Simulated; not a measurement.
# Se4Na4K4, r2SCAN: a self-consistent calculation at fixed positions

Program: an electronic-structure code (development build), plane waves with its own PAW datasets. The cell is a known structure type with other elements put in, at an estimated volume, with no exact symmetry. It was generated, and needn't be a real material.

## Input

Lengths are in Å, energies in eV and positions fractional. Keys for the starting density, mixing and convergence are left out.

```yaml
crystal:
  lattice:
    - [8.02938072, -0.00811254, 0.00113722]
    - [-0.00484692, 4.8001069, -0.00403877]
    - [0.00122023, -0.00725238, 8.63108528]
  atoms:
    - { symbol: Se, position: [0.2179, 0.254707, 0.406952] }
    - { symbol: Se, position: [0.266436, 0.780221, 0.896683] }
    - { symbol: Se, position: [0.729458, 0.282645, 0.116954] }
    - { symbol: Se, position: [0.77278, 0.771669, 0.619673] }
    - { symbol: Na, position: [0.360394, 0.267326, 0.079936] }
    - { symbol: Na, position: [0.120792, 0.737781, 0.553962] }
    - { symbol: Na, position: [0.87445, 0.267528, 0.43317] }
    - { symbol: Na, position: [0.67063, 0.748386, 0.946421] }
    - { symbol: K, position: [0.465549, 0.228641, 0.694662] }
    - { symbol: K, position: [0.029604, 0.76164, 0.207825] }
    - { symbol: K, position: [0.971409, 0.2888, 0.800367] }
    - { symbol: K, position: [0.51462, 0.717346, 0.295645] }
kpoints:
  mp_grid: { grid: [3, 4, 2], shift: [0.5, 0.5, 0.0] }
magnetization:
  spin_polarized: false
scf:
  occupations: { method: fermi_dirac }
  lower_state_search: "off"
hamiltonian:
  pseudopotentials: { kind: paw }
  xc: r2scan
basis:
  ecutwfc: 500
```

## Result

- Free energy: -34052.0552 eV per cell, -2837.6713 eV per atom (its zero depends on the PAW datasets)
- Energy extrapolated to zero smearing: -34052.0552 eV per cell
- Valence electrons: 136
- k-points at the start of the run: 12
- Spin: not polarised

Electrons near each atom are the smooth valence density's integral over a sphere (radii in Å: Se 1.40, Na 1.40, K 1.40). The spheres may overlap, only waves up to 11 Å⁻¹ are summed, and the values aren't ionic charges.

| Atom | Electrons |
|---|---|
| Se 1 | 15.11 |
| Se 2 | 15.04 |
| Se 3 | 15.09 |
| Se 4 | 15.06 |
| Na 5 | 8.26 |
| Na 6 | 8.33 |
| Na 7 | 8.31 |
| Na 8 | 8.30 |
| K 9 | 7.85 |
| K 10 | 7.84 |
| K 11 | 7.84 |
| K 12 | 7.84 |

Long-wave Fourier components of the smooth valence density, as the integral over the cell of the density times exp(-iG·r), in electrons:

| h k l | d, Å | Re | Im |
|---|---|---|---|
| 0 0 1 | 8.631 | -1.09 | -1.13 |
| 1 0 0 | 8.029 | 4.29 | 0.17 |
| 1 0 1 | 5.880 | -17.5 | 3.32 |
| 1 0 -1 | 5.878 | -15.8 | 1.00 |
| 0 1 0 | 4.800 | -2.71 | 0.06 |
| 0 0 2 | 4.316 | 10.5 | -2.32 |
| 0 1 -1 | 4.198 | 19.4 | -2.78 |
| 0 1 1 | 4.192 | -21.0 | 8.00 |
| 1 -1 0 | 4.124 | 0.92 | -4.26 |
| 1 1 0 | 4.116 | -2.43 | -2.26 |
| 2 0 0 | 4.015 | -31.0 | 0.38 |
| 1 0 2 | 3.802 | 33.0 | 0.22 |
| 1 0 -2 | 3.801 | -27.9 | -8.15 |
| 1 -1 1 | 3.723 | -18.0 | -6.44 |

This state isn't known to be the ground state.
